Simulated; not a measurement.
# Pd2Gd, r2SCAN +U with spin-orbit coupling: a self-consistent calculation at fixed positions

Program: an electronic-structure code (development build), plane waves with its own PAW datasets. The cell is a known structure type with other elements put in, then strained and with its atoms displaced. It was generated, and needn't be a real material.

## Input

Lengths are in Å, energies in eV and positions fractional. Keys for the starting density, mixing and convergence are left out.

```yaml
crystal:
  lattice:
    - [0.015989, 4.14086, -0.084542]
    - [4.086155, 0.015989, 0.03413]
    - [2.010474, 2.178986, -5.043099]
  atoms:
    - { symbol: Pd, position: [0.756277, 0.23419, 0.513692], spin: 1, spin_axis: [0.34367, 0.37247, -0.86206] }
    - { symbol: Pd, position: [0.245529, 0.774022, 0.478694], spin: 1, spin_axis: [0.34367, 0.37247, -0.86206] }
    - { symbol: Gd, position: [0.991846, 0.004736, 0.000826], spin: 7, spin_axis: [0.34367, 0.37247, -0.86206] }
kpoints:
  mp_grid: { grid: [5, 5, 4], shift: [0.5, 0.5, 0.5] }
magnetization:
  noncollinear: true
  spin_orbit: true
scf:
  occupations: { method: fermi_dirac, width: 0.1049 }
hamiltonian:
  pseudopotentials: { kind: paw_fr }
  xc: r2scan
  hubbard:
    projectors: all-electron-ortho-atomic
    sites:
      - { species: Gd, l: f, u_eff: 5.96 }
      - { species: Pd, l: d, u_eff: 1.79 }
basis:
  ecutwfc: 500
```

## Result

- Free energy: -23283.8691 eV per cell, -7761.2897 eV per atom (its zero depends on the PAW datasets)
- Energy extrapolated to zero smearing: -23283.8341 eV per cell
- Valence electrons: 54
- k-points at the start of the run: 100
- Spin: spinor wavefunctions
- Total spin moment of the cell: about (2.6, 2.8, -6.5) μB

Electrons near each atom are the smooth valence density's integral over a sphere (radii in Å: Pd 1.40, Gd 1.40). The spheres may overlap, only waves up to 11 Å⁻¹ are summed, and the values aren't ionic charges. The spin moments are the program's own, under a smooth weight round each atom that overlaps its neighbours', so an atom can show some of a neighbour's spin and they needn't add up to the total.

| Atom | Electrons | Spin moment (x, y, z), μB |
|---|---|---|
| Pd 1 | 17.16 | -0.02, -0.02, 0.04 |
| Pd 2 | 17.16 | -0.02, -0.02, 0.04 |
| Gd 3 | 15.43 | 2.37, 2.56, -5.93 |

Eigenvalues of the Hubbard occupation matrices (spin and orbital together):

- Pd 1 4d: 0.91 0.94 0.94 0.95 0.95 0.96 0.96 0.97 0.98 0.98
- Pd 2 4d: 0.91 0.94 0.94 0.95 0.95 0.96 0.96 0.97 0.98 0.98
- Gd 3 4f: 0.00 0.00 0.00 0.00 0.00 0.00 0.00 1.00 1.00 1.00 1.00 1.00 1.00 1.00

Long-wave Fourier components of the smooth valence density, as its integral over the cell times exp(-iG·r), in electrons:

| h k l | d, Å | Re | Im |
|---|---|---|---|
| 0 0 1 | 5.014 | -16.5 | -0.81 |
| 1 0 1 | 3.881 | 8.37 | 0.49 |
| 0 1 0 | 3.806 | 15.6 | -0.45 |
| 1 0 0 | 3.772 | 13.0 | 0.62 |
| 0 1 1 | 3.762 | 11.7 | -0.42 |
| 1 1 1 | 2.920 | -12.7 | 0.34 |
| 1 -1 0 | 2.896 | -12.4 | 0.37 |
| 1 0 2 | 2.654 | 14.5 | 0.60 |
| 0 1 -1 | 2.609 | 4.24 | 0.02 |
| 0 1 2 | 2.566 | 6.96 | -0.40 |
| 1 -1 1 | 2.552 | 28.3 | 1.54 |
| 1 0 -1 | 2.550 | 10.4 | 0.45 |
| 1 1 2 | 2.542 | 28.8 | 0.43 |
| 0 0 2 | 2.507 | 27.8 | 0.83 |

This state isn't known to be the ground state.
